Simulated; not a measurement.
# Hg2GeS4, PBE: a self-consistent calculation at fixed positions

Program: an electronic-structure code (development build), plane waves with its own PAW datasets. The cell is a known structure type with other elements put in, then strained and with its atoms displaced. It was generated, and needn't be a real material.

## Input

Lengths are in Å, energies in eV and positions fractional. Keys for the starting density, mixing and convergence are left out.

```yaml
crystal:
  lattice:
    - [0.063362, 5.44342, 0.153607]
    - [5.524434, 0.063362, -0.045645]
    - [2.839143, 2.601126, -5.489507]
  atoms:
    - { symbol: Hg, position: [0.738425, 0.251996, 0.490839] }
    - { symbol: Hg, position: [0.506637, 0.498833, 0.005879] }
    - { symbol: Ge, position: [0.232092, 0.739712, 0.512651] }
    - { symbol: S, position: [0.124743, 0.704503, 0.216812] }
    - { symbol: S, position: [0.311044, 0.354294, 0.765186] }
    - { symbol: S, position: [0.645493, 0.081081, 0.231825] }
    - { symbol: S, position: [0.925819, 0.895254, 0.757651] }
kpoints:
  mp_grid: { grid: [4, 4, 3], shift: [0.0, 0.0, 0.0] }
magnetization:
  spin_polarized: false
scf:
  occupations: { method: fermi_dirac }
  lower_state_search: "off"
hamiltonian:
  pseudopotentials: { kind: paw }
  xc: pbe
basis:
  ecutwfc: 420
```

## Result

- Free energy: -35531.2443 eV per cell, -5075.8920 eV per atom (its zero depends on the PAW datasets)
- Energy extrapolated to zero smearing: -35531.2428 eV per cell
- Valence electrons: 78
- k-points at the start of the run: 26
- Spin: not polarised

Electrons near each atom are the smooth valence density's integral over a sphere (radii in Å: Hg 1.40, Ge 1.40, S 1.32). The spheres may overlap, only waves up to 11 Å⁻¹ are summed, and the values aren't ionic charges.

| Atom | Electrons |
|---|---|
| Hg 1 | 18.57 |
| Hg 2 | 18.60 |
| Ge 3 | 13.03 |
| S 4 | 5.21 |
| S 5 | 5.30 |
| S 6 | 5.29 |
| S 7 | 5.27 |

Long-wave Fourier components of the smooth valence density, as its integral over the cell times exp(-iG·r), in electrons:

| h k l | d, Å | Re | Im |
|---|---|---|---|
| 0 0 1 | 5.536 | -9.89 | -0.58 |
| 1 0 0 | 4.991 | -13.6 | 3.71 |
| 0 1 1 | 4.977 | -14.5 | 3.84 |
| 0 1 0 | 4.908 | -14.0 | -3.57 |
| 1 0 1 | 4.775 | -11.6 | -1.89 |
| 1 1 1 | 3.921 | -10.1 | -3.80 |
| 1 -1 0 | 3.829 | -10.0 | -2.51 |
| 1 1 0 | 3.243 | 37.0 | 12.8 |
| 1 -1 -1 | 3.228 | 36.3 | -9.56 |
| 1 1 2 | 3.158 | 35.9 | -9.55 |
| 1 0 -1 | 3.136 | -15.9 | -4.85 |
| 0 1 2 | 3.094 | -11.6 | -3.27 |
| 1 -1 1 | 3.076 | 34.2 | 10.4 |
| 0 1 -1 | 3.044 | -11.9 | 3.92 |

This state isn't known to be the ground state.
